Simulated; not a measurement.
# Se2Cu3Cl2O6, LDA: a self-consistent calculation at fixed positions

Program: an electronic-structure code (development build), plane waves with its own PAW datasets. The cell is disordered. It was generated, and needn't be a real material.

## Input

Lengths are in Å, energies in eV and positions fractional. Keys for the starting density, mixing and convergence are left out.

```yaml
crystal:
  lattice:
    - [6.337925, 0.233469, -0.876789]
    - [0.225269, 6.083159, 0.631798]
    - [-0.912695, -1.054909, 5.856372]
  atoms:
    - { symbol: Se, position: [0.414018, 0.143895, 0.650679] }
    - { symbol: Se, position: [0.783652, 0.887238, 0.331301] }
    - { symbol: Cu, position: [0.427536, 0.290151, 0.19122] }
    - { symbol: Cu, position: [0.125356, 0.702146, 0.731064] }
    - { symbol: Cu, position: [0.002631, 0.332205, 0.3442] }
    - { symbol: Cl, position: [0.247677, 0.865002, 0.211953] }
    - { symbol: Cl, position: [0.772824, 0.406476, 0.688911] }
    - { symbol: O, position: [0.935836, 0.629859, 0.04456] }
    - { symbol: O, position: [0.497143, 0.86636, 0.950479] }
    - { symbol: O, position: [0.055944, 0.127233, 0.762373] }
    - { symbol: O, position: [0.757765, 0.902829, 0.739531] }
    - { symbol: O, position: [0.729545, 0.133948, 0.004228] }
    - { symbol: O, position: [0.512928, 0.522454, 0.887968] }
kpoints:
  mp_grid: { grid: [3, 3, 3], shift: [0.0, 0.0, 0.0] }
magnetization:
  spin_polarized: false
scf:
  occupations: { method: fermi_dirac }
  lower_state_search: "off"
hamiltonian:
  pseudopotentials: { kind: paw }
  xc: lda
basis:
  ecutwfc: 420
```

## Result

- Free energy: -35821.3351 eV per cell, -2755.4873 eV per atom (its zero depends on the PAW datasets)
- Energy extrapolated to zero smearing: -35821.1251 eV per cell
- Valence electrons: 139
- k-points at the start of the run: 14
- Spin: not polarised

Electrons near each atom are the smooth valence density's integral over a sphere (radii in Å: Se 1.40, Cu 1.40, Cl 1.28, O 0.95). The spheres may overlap, only waves up to 11 Å⁻¹ are summed, and the values aren't ionic charges.

| Atom | Electrons |
|---|---|
| Se 1 | 14.38 |
| Se 2 | 14.37 |
| Cu 3 | 17.81 |
| Cu 4 | 17.80 |
| Cu 5 | 17.85 |
| Cl 6 | 5.94 |
| Cl 7 | 5.90 |
| O 8 | 5.19 |
| O 9 | 5.18 |
| O 10 | 5.20 |
| O 11 | 5.18 |
| O 12 | 5.22 |
| O 13 | 5.19 |

Long-wave Fourier components of the smooth valence density, as its integral over the cell times exp(-iG·r), in electrons:

| h k l | d, Å | Re | Im |
|---|---|---|---|
| 1 0 0 | 6.124 | 4.75 | -2.22 |
| 0 1 0 | 6.096 | 6.87 | -12.2 |
| 0 0 1 | 5.750 | -0.91 | 0.07 |
| 1 0 -1 | 4.960 | -24.6 | 0.69 |
| 1 1 0 | 4.403 | -16.6 | 25.2 |
| 0 1 -1 | 4.326 | 16.5 | 4.43 |
| 1 -1 0 | 4.242 | -6.44 | -9.05 |
| 0 1 1 | 4.053 | -24.5 | 10.5 |
| 1 1 -1 | 4.022 | 13.2 | -8.89 |
| 1 0 1 | 3.696 | -6.05 | 0.66 |
| 1 -1 -1 | 3.694 | -14.0 | 10.6 |
| 1 -1 1 | 3.188 | 15.5 | -20.5 |
| 1 1 1 | 3.134 | 9.26 | 18.2 |
| 2 0 -1 | 3.095 | -19.7 | 4.35 |

This state isn't known to be the ground state.
